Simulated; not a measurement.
# S12Tl12B4, PBE: a self-consistent calculation at fixed positions

Program: an electronic-structure code (development build), plane waves with its own PAW datasets. The cell is strained, with displaced atoms. It was generated, and needn't be a real material.

## Input

Lengths are in Å, energies in eV and positions fractional. Keys for the starting density, mixing and convergence are left out.

```yaml
crystal:
  lattice:
    - [6.413642, 0.040503, -6.658126]
    - [0.008391, 9.996394, -0.05122]
    - [4.683773, -0.031083, 6.82148]
  atoms:
    - { symbol: S, position: [0.116521, 0.248171, 0.554388] }
    - { symbol: S, position: [0.622166, 0.250058, 0.062389] }
    - { symbol: S, position: [0.380909, 0.751994, 0.942645] }
    - { symbol: S, position: [0.877019, 0.752104, 0.443109] }
    - { symbol: Tl, position: [0.201921, 0.556225, 0.535157] }
    - { symbol: Tl, position: [0.703539, 0.554217, 0.030407] }
    - { symbol: Tl, position: [0.306188, 0.051021, 0.966594] }
    - { symbol: Tl, position: [0.800071, 0.055761, 0.46842] }
    - { symbol: Tl, position: [0.294748, 0.443396, 0.971421] }
    - { symbol: Tl, position: [0.802088, 0.441679, 0.474271] }
    - { symbol: Tl, position: [0.19707, 0.943802, 0.528466] }
    - { symbol: Tl, position: [0.70129, 0.942946, 0.027351] }
    - { symbol: B, position: [0.073495, 0.254544, 0.327384] }
    - { symbol: B, position: [0.564747, 0.249683, 0.826939] }
    - { symbol: B, position: [0.427171, 0.750798, 0.171634] }
    - { symbol: B, position: [0.928147, 0.750624, 0.670262] }
    - { symbol: S, position: [0.039314, 0.087267, 0.213941] }
    - { symbol: S, position: [0.540075, 0.085499, 0.715944] }
    - { symbol: S, position: [0.467693, 0.590769, 0.296513] }
    - { symbol: S, position: [0.956404, 0.588454, 0.785413] }
    - { symbol: S, position: [0.46312, 0.907977, 0.292462] }
    - { symbol: S, position: [0.965622, 0.9168, 0.792206] }
    - { symbol: S, position: [0.042096, 0.414884, 0.210857] }
    - { symbol: S, position: [0.539837, 0.414712, 0.71537] }
    - { symbol: Tl, position: [0.430346, 0.252833, 0.397289] }
    - { symbol: Tl, position: [0.925772, 0.252766, 0.896536] }
    - { symbol: Tl, position: [0.078988, 0.751773, 0.101977] }
    - { symbol: Tl, position: [0.573948, 0.754709, 0.596837] }
kpoints:
  mp_grid: { grid: [2, 2, 3], shift: [0.5, 0.5, 0.5] }
magnetization:
  spin_polarized: false
scf:
  occupations: { method: fermi_dirac, width: 0.0115 }
  lower_state_search: "off"
hamiltonian:
  pseudopotentials: { kind: paw }
  xc: pbe
basis:
  ecutwfc: 420
```

## Result

- Free energy: -148789.6029 eV per cell, -5313.9144 eV per atom (its zero depends on the PAW datasets)
- Energy extrapolated to zero smearing: -148789.6029 eV per cell
- Valence electrons: 240
- k-points at the start of the run: 6
- Spin: not polarised

Electrons near each atom are the smooth valence density's integral over a sphere (radii in Å: S 1.32, Tl 1.40, B 1.15). The spheres may overlap, only waves up to 11 Å⁻¹ are summed, and the values aren't ionic charges.

| Atom | Electrons |
|---|---|
| S 1 | 5.38 |
| S 2 | 5.32 |
| S 3 | 5.37 |
| S 4 | 5.38 |
| Tl 5 | 11.13 |
| Tl 6 | 11.13 |
| Tl 7 | 11.14 |
| Tl 8 | 11.13 |
| Tl 9 | 11.12 |
| Tl 10 | 11.13 |
| Tl 11 | 11.13 |
| Tl 12 | 11.13 |
| B 13 | 3.09 |
| B 14 | 3.02 |
| B 15 | 3.10 |
| B 16 | 3.04 |
| S 17 | 5.34 |
| S 18 | 5.37 |
| S 19 | 5.35 |
| S 20 | 5.37 |
| S 21 | 5.40 |
| S 22 | 5.32 |
| S 23 | 5.37 |
| S 24 | 5.36 |
| Tl 25 | 11.13 |
| Tl 26 | 11.13 |
| Tl 27 | 11.13 |
| Tl 28 | 11.15 |

Long-wave Fourier components of the smooth valence density, as the integral over the cell of the density times exp(-iG·r), in electrons:

| h k l | d, Å | Re | Im |
|---|---|---|---|
| 0 1 0 | 9.996 | 0.41 | 0.49 |
| 1 0 0 | 9.056 | 0.07 | 0.45 |
| 0 0 1 | 8.106 | -0.51 | 0.38 |
| 1 0 -1 | 6.752 | 0.69 | -0.99 |
| 1 1 0 | 6.736 | 0.17 | -0.56 |
| 1 -1 0 | 6.687 | -1.52 | 0.59 |
| 0 1 -1 | 6.314 | -0.15 | -0.08 |
| 0 1 1 | 6.278 | 0.19 | -0.12 |
| 1 1 -1 | 5.622 | 0.77 | 1.05 |
| 1 -1 -1 | 5.568 | -3.27 | -0.13 |
| 1 0 1 | 5.514 | -7.25 | -0.11 |
| 0 2 0 | 4.998 | 11.2 | 2.66 |
| 1 1 1 | 4.829 | -0.05 | -0.39 |
| 1 -1 1 | 4.827 | -1.50 | -1.50 |

This state isn't known to be the ground state.
